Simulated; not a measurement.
# Pd10In, r2SCAN: a self-consistent calculation at fixed positions

Program: an electronic-structure code (development build), plane waves with its own PAW datasets. The system is an isolated atom, molecule or cluster in a periodic box.

## Input

Lengths are in Å, energies in eV and positions fractional. Keys for the starting density, mixing and convergence are left out.

```yaml
crystal:
  lattice:
    - [16.14831, 0.0, 0.0]
    - [0.0, 16.14831, 0.0]
    - [0.0, 0.0, 16.14831]
  atoms:
    - { symbol: Pd, position: [0.416543714, 0.364910119, 0.452044857] }
    - { symbol: Pd, position: [0.416543714, 0.5, 0.353780944] }
    - { symbol: Pd, position: [0.333087429, 0.5, 0.5] }
    - { symbol: Pd, position: [0.416543714, 0.635089881, 0.452044857] }
    - { symbol: Pd, position: [0.5, 0.364910119, 0.600029133] }
    - { symbol: Pd, position: [0.583456286, 0.364910119, 0.452044857] }
    - { symbol: Pd, position: [0.583456286, 0.5, 0.353780944] }
    - { symbol: Pd, position: [0.5, 0.635089881, 0.600029133] }
    - { symbol: Pd, position: [0.666912571, 0.5, 0.5] }
    - { symbol: In, position: [0.5, 0.5, 0.5] }
    - { symbol: Pd, position: [0.583456286, 0.635089881, 0.452044857] }
kpoints:
  mp_grid: { grid: [1, 1, 1], shift: [0.0, 0.0, 0.0] }
magnetization:
  spin_polarized: false
scf:
  occupations: { method: fermi_dirac }
  lower_state_search: "off"
hamiltonian:
  pseudopotentials: { kind: paw }
  xc: r2scan
basis:
  ecutwfc: 500
```

## Result

- Free energy: -75452.6286 eV per cell, -6859.3299 eV per atom (its zero depends on the PAW datasets)
- Energy extrapolated to zero smearing: -75452.3502 eV per cell
- Valence electrons: 193
- k-points at the start of the run: 1
- Spin: not polarised

Electrons near each atom are the smooth valence density's integral over a sphere (radii in Å: Pd 1.40, In 1.40). The spheres may overlap, only waves up to 11 Å⁻¹ are summed, and the values aren't ionic charges.

| Atom | Electrons |
|---|---|
| Pd 1 | 17.17 |
| Pd 2 | 17.16 |
| Pd 3 | 17.13 |
| Pd 4 | 17.17 |
| Pd 5 | 17.07 |
| Pd 6 | 17.17 |
| Pd 7 | 17.16 |
| Pd 8 | 17.07 |
| Pd 9 | 17.13 |
| In 10 | 11.69 |
| Pd 11 | 17.17 |

Long-wave Fourier components of the smooth valence density, as its integral over the cell times exp(-iG·r), in electrons:

| h k l | d, Å | Re | Im |
|---|---|---|---|
| 0 0 1 | 16.148 | -166 | -28.4 |
| 0 1 0 | 16.148 | -154 | 0.00 |
| 1 0 0 | 16.148 | -158 | 0.00 |
| 0 1 1 | 11.419 | 131 | 27.9 |
| 0 1 -1 | 11.419 | 131 | -27.9 |
| 1 0 1 | 11.419 | 134 | 21.4 |
| 1 0 -1 | 11.419 | 134 | -21.4 |
| 1 1 0 | 11.419 | 123 | 0.00 |
| 1 -1 0 | 11.419 | 123 | 0.00 |
| 1 1 1 | 9.323 | -103 | -21.9 |
| 1 1 -1 | 9.323 | -103 | 21.9 |
| 1 -1 1 | 9.323 | -103 | -21.9 |
| 1 -1 -1 | 9.323 | -103 | 21.9 |
| 0 0 2 | 8.074 | 103 | 38.7 |

This state isn't known to be the ground state.
